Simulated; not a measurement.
# S4Pb4, PBE: a self-consistent calculation at fixed positions

Program: an electronic-structure code (development build), plane waves with its own PAW datasets. The cell is a known structure type with other elements put in, at an estimated volume. It was generated, and needn't be a real material.

## Input

Lengths are in Å, energies in eV and positions fractional. Keys for the starting density, mixing and convergence are left out.

```yaml
crystal:
  lattice:
    - [11.65817, 0.0, 0.0]
    - [0.0, 4.127657, 0.0]
    - [0.0, 0.0, 4.730206]
  atoms:
    - { symbol: S, position: [0.1465, 0.75, 0.4976] }
    - { symbol: S, position: [0.3535, 0.25, 0.9976] }
    - { symbol: S, position: [0.6465, 0.75, 0.0024] }
    - { symbol: S, position: [0.8535, 0.25, 0.5024] }
    - { symbol: Pb, position: [0.37899, 0.75, 0.6113] }
    - { symbol: Pb, position: [0.12101, 0.25, 0.1113] }
    - { symbol: Pb, position: [0.87899, 0.75, 0.8887] }
    - { symbol: Pb, position: [0.62101, 0.25, 0.3887] }
kpoints:
  mp_grid: { grid: [2, 4, 4], shift: [0.0, 0.0, 0.0] }
magnetization:
  spin_polarized: false
scf:
  occupations: { method: fermi_dirac }
  lower_state_search: "off"
hamiltonian:
  pseudopotentials: { kind: paw }
  xc: pbe
basis:
  ecutwfc: 420
```

## Result

- Free energy: -51237.7614 eV per cell, -6404.7202 eV per atom (its zero depends on the PAW datasets)
- Energy extrapolated to zero smearing: -51237.7613 eV per cell
- Valence electrons: 80
- k-points at the start of the run: 18
- Spin: not polarised

Electrons near each atom are the smooth valence density's integral over a sphere (radii in Å: S 1.32, Pb 1.40). The spheres may overlap, only waves up to 11 Å⁻¹ are summed, and the values aren't ionic charges.

| Atom | Electrons |
|---|---|
| S 1 | 5.23 |
| S 2 | 5.23 |
| S 3 | 5.23 |
| S 4 | 5.23 |
| Pb 5 | 11.88 |
| Pb 6 | 11.88 |
| Pb 7 | 11.88 |
| Pb 8 | 11.88 |

Long-wave Fourier components of the smooth valence density, as its integral over the cell times exp(-iG·r), in electrons:

| h k l | d, Å | Re | Im |
|---|---|---|---|
| 2 0 0 | 5.829 | -2.89 | 0.00 |
| 1 0 1 | 4.383 | 12.1 | 0.00 |
| 1 0 -1 | 4.383 | 12.1 | 0.00 |
| 2 0 1 | 3.673 | -23.0 | 0.00 |
| 2 0 -1 | 3.673 | 23.0 | 0.00 |
| 2 1 0 | 3.369 | -21.0 | 0.00 |
| 2 -1 0 | 3.369 | 21.0 | 0.00 |
| 0 1 1 | 3.110 | -19.5 | 0.00 |
| 0 1 -1 | 3.110 | 19.5 | 0.00 |
| 1 1 1 | 3.005 | -24.3 | 0.00 |
| 1 1 -1 | 3.005 | -24.3 | 0.00 |
| 1 -1 1 | 3.005 | 24.3 | 0.00 |
| 1 -1 -1 | 3.005 | 24.3 | 0.00 |
| 3 0 1 | 3.003 | -4.96 | 0.00 |

This state isn't known to be the ground state.
